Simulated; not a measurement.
# Ce4Hg4Sr2Ag2, PBE: a self-consistent calculation at fixed positions

Program: an electronic-structure code (development build), plane waves with its own PAW datasets. The cell is a stack of two films. It was generated, and needn't be a real material.

## Input

Lengths are in Å, energies in eV and positions fractional. Keys for the starting density, mixing and convergence are left out.

```yaml
crystal:
  lattice:
    - [3.776187, 0.021555, -0.050624]
    - [0.021555, 3.884629, -0.018183]
    - [-0.320275, -0.115036, 24.588281]
  atoms:
    - { symbol: Ce, position: [0.778256, 0.740604, 0.038373] }
    - { symbol: Ce, position: [0.704159, 0.736669, 0.205778] }
    - { symbol: Ce, position: [0.711363, 0.746832, 0.364694] }
    - { symbol: Ce, position: [0.787804, 0.691013, 0.517964] }
    - { symbol: Hg, position: [0.237858, 0.225913, 0.124798] }
    - { symbol: Hg, position: [0.2187, 0.29157, 0.286265] }
    - { symbol: Hg, position: [0.21683, 0.150609, 0.45368] }
    - { symbol: Hg, position: [0.239691, 0.254021, 0.612537] }
    - { symbol: Sr, position: [0.716741, 0.009696, 0.706503] }
    - { symbol: Sr, position: [0.721924, 0.036263, 0.866265] }
    - { symbol: Ag, position: [0.17304, 0.501909, 0.783934] }
    - { symbol: Ag, position: [0.134276, 0.529607, 0.940987] }
kpoints:
  mp_grid: { grid: [5, 5, 1], shift: [0.0, 0.5, 0.5] }
magnetization:
  spin_polarized: false
scf:
  occupations: { method: fermi_dirac }
  lower_state_search: "off"
hamiltonian:
  pseudopotentials: { kind: paw }
  xc: pbe
basis:
  ecutwfc: 420
```

## Result

- Free energy: -103828.0757 eV per cell, -8652.3396 eV per atom (its zero depends on the PAW datasets)
- Energy extrapolated to zero smearing: -103827.3993 eV per cell
- Valence electrons: 186
- k-points at the start of the run: 13
- Spin: not polarised

Electrons near each atom are the smooth valence density's integral over a sphere (radii in Å: Ce 1.40, Hg 1.40, Sr 1.40, Ag 1.40). The spheres may overlap, only waves up to 11 Å⁻¹ are summed, and the values aren't ionic charges.

| Atom | Electrons |
|---|---|
| Ce 1 | 9.28 |
| Ce 2 | 9.28 |
| Ce 3 | 9.29 |
| Ce 4 | 9.32 |
| Hg 5 | 18.62 |
| Hg 6 | 18.66 |
| Hg 7 | 18.72 |
| Hg 8 | 18.58 |
| Sr 9 | 8.06 |
| Sr 10 | 8.06 |
| Ag 11 | 18.03 |
| Ag 12 | 18.06 |

Long-wave Fourier components of the smooth valence density, as its integral over the cell times exp(-iG·r), in electrons:

| h k l | d, Å | Re | Im |
|---|---|---|---|
| 0 0 1 | 24.581 | -3.85 | -5.76 |
| 0 0 2 | 12.290 | -0.50 | 2.75 |
| 0 0 3 | 8.194 | -8.16 | 1.42 |
| 0 0 4 | 6.145 | 0.70 | 0.50 |
| 0 0 5 | 4.916 | -6.67 | 3.00 |
| 0 0 6 | 4.097 | -14.5 | 49.4 |
| 0 1 0 | 3.884 | -14.2 | -29.7 |
| 0 1 -1 | 3.842 | -11.9 | 25.0 |
| 0 1 1 | 3.831 | -24.2 | 5.45 |
| 1 0 0 | 3.775 | 21.6 | -46.3 |
| 1 0 -1 | 3.746 | 7.78 | -2.35 |
| 1 0 1 | 3.717 | 5.57 | 11.8 |
| 0 1 -2 | 3.713 | 21.3 | 18.7 |
| 0 1 2 | 3.694 | -9.99 | -3.27 |

This state isn't known to be the ground state.
